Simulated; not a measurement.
# I2Ga2Se4Mn2, PBE: a self-consistent calculation at fixed positions

Program: an electronic-structure code (development build), plane waves with its own PAW datasets. The cell is a known structure type with other elements put in, at an estimated volume. It was generated, and needn't be a real material.

## Input

Lengths are in Å, energies in eV and positions fractional. Keys for the starting density, mixing and convergence are left out.

```yaml
crystal:
  lattice:
    - [0.0, 3.975021, 0.0]
    - [6.559046, -1.987511, 0.0]
    - [0.220592, 0.0, -9.950131]
  atoms:
    - { symbol: I, position: [0.36336, 0.72672, 0.9229] }
    - { symbol: I, position: [0.63664, 0.27328, 0.0771] }
    - { symbol: Ga, position: [0.29385, 0.5877, 0.31524] }
    - { symbol: Ga, position: [0.70615, 0.4123, 0.68476] }
    - { symbol: Se, position: [0.07442, 0.14884, 0.74199] }
    - { symbol: Se, position: [0.92558, 0.85116, 0.25801] }
    - { symbol: Se, position: [0.3611, 0.7222, 0.55477] }
    - { symbol: Se, position: [0.6389, 0.2778, 0.44523] }
    - { symbol: Mn, position: [0.0, 0.0, 0.5] }
    - { symbol: Mn, position: [0.0, 0.0, 0.0] }
kpoints:
  mp_grid: { grid: [5, 3, 2], shift: [0.0, 0.0, 0.5] }
magnetization:
  spin_polarized: false
scf:
  occupations: { method: fermi_dirac, width: 0.1315 }
  lower_state_search: "off"
hamiltonian:
  pseudopotentials: { kind: paw }
  xc: pbe
basis:
  ecutwfc: 420
```

## Result

- Free energy: -52265.9159 eV per cell, -5226.5916 eV per atom (its zero depends on the PAW datasets)
- Energy extrapolated to zero smearing: -52265.5381 eV per cell
- Valence electrons: 154
- k-points at the start of the run: 15
- Spin: not polarised

Electrons near each atom are the smooth valence density's integral over a sphere (radii in Å: I 1.40, Ga 1.40, Se 1.40, Mn 1.40). The spheres may overlap, only waves up to 11 Å⁻¹ are summed, and the values aren't ionic charges.

| Atom | Electrons |
|---|---|
| I 1 | 15.04 |
| I 2 | 15.04 |
| Ga 3 | 11.72 |
| Ga 4 | 11.72 |
| Se 5 | 14.90 |
| Se 6 | 14.90 |
| Se 7 | 14.89 |
| Se 8 | 14.89 |
| Mn 9 | 14.06 |
| Mn 10 | 14.09 |

Long-wave Fourier components of the smooth valence density, as its integral over the cell times exp(-iG·r), in electrons:

| h k l | d, Å | Re | Im |
|---|---|---|---|
| 0 0 1 | 9.950 | -11.9 | 0.00 |
| 0 1 0 | 6.557 | 15.2 | 0.00 |
| 0 1 1 | 5.532 | 18.8 | 0.00 |
| 0 1 -1 | 5.420 | -3.23 | 0.00 |
| 0 0 2 | 4.975 | 20.1 | 0.00 |
| 0 1 2 | 4.006 | 1.14 | 0.00 |
| 0 1 -2 | 3.922 | 29.3 | 0.00 |
| 1 0 0 | 3.804 | 8.30 | 0.00 |
| 1 -1 0 | 3.804 | 8.30 | 0.00 |
| 1 0 1 | 3.561 | 10.1 | 0.00 |
| 1 -1 -1 | 3.561 | 10.1 | 0.00 |
| 1 0 -1 | 3.546 | -5.57 | 0.00 |
| 1 -1 1 | 3.546 | -5.57 | 0.00 |
| 0 0 3 | 3.317 | 12.1 | 0.00 |

This state isn't known to be the ground state.
